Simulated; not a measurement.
# CBr, r2SCAN with spin-orbit coupling: a self-consistent calculation at fixed positions

Program: an electronic-structure code (development build), plane waves with its own PAW datasets. The cell is a known structure type with other elements put in, at an estimated volume. It was generated, and needn't be a real material.

## Input

Lengths are in Å, energies in eV and positions fractional. Keys for the starting density, mixing and convergence are left out.

```yaml
crystal:
  lattice:
    - [3.438179, 0.0, 0.0]
    - [0.0, 3.438179, 0.0]
    - [0.0, 0.0, 3.438179]
  atoms:
    - { symbol: C, position: [0.0, 0.0, 0.0] }
    - { symbol: Br, position: [0.5, 0.5, 0.5] }
kpoints:
  mp_grid: { grid: [5, 5, 5], shift: [0.5, 0.5, 0.5] }
magnetization:
  noncollinear: true
  spin_orbit: true
scf:
  occupations: { method: fermi_dirac, width: 0.017 }
hamiltonian:
  pseudopotentials: { kind: paw_fr }
  xc: r2scan
basis:
  ecutwfc: 500
```

## Result

- Free energy: -3034.1848 eV per cell, -1517.0924 eV per atom (its zero depends on the PAW datasets)
- Energy extrapolated to zero smearing: -3034.1827 eV per cell
- Valence electrons: 11
- k-points at the start of the run: 10
- Spin: spinor wavefunctions, with every site's spin moment under 0.01 μB

Electrons near each atom are the smooth valence density's integral over a sphere (radii in Å: C 1.06, Br 1.40). The spheres may overlap, only waves up to 11 Å⁻¹ are summed, and the values aren't ionic charges.

| Atom | Electrons |
|---|---|
| C 1 | 2.82 |
| Br 2 | 5.83 |

Long-wave Fourier components of the smooth valence density, as its integral over the cell times exp(-iG·r), in electrons:

| h k l | d, Å | Re | Im |
|---|---|---|---|
| 0 0 1 | 3.438 | -1.11 | 0.00 |
| 0 1 0 | 3.438 | -1.11 | 0.00 |
| 1 0 0 | 3.438 | -1.11 | 0.00 |
| 0 1 1 | 2.431 | 3.16 | 0.00 |
| 0 1 -1 | 2.431 | 3.16 | 0.00 |
| 1 0 1 | 2.431 | 3.16 | 0.00 |
| 1 0 -1 | 2.431 | 3.16 | 0.00 |
| 1 1 0 | 2.431 | 3.16 | 0.00 |
| 1 -1 0 | 2.431 | 3.16 | 0.00 |
| 1 1 1 | 1.985 | 0.23 | 0.00 |
| 1 1 -1 | 1.985 | 0.23 | 0.00 |
| 1 -1 1 | 1.985 | 0.23 | 0.00 |
| 1 -1 -1 | 1.985 | 0.23 | 0.00 |
| 0 0 2 | 1.719 | 0.83 | 0.00 |

A later search on this cell and these settings reached a lower state, so the state above isn't the ground state.
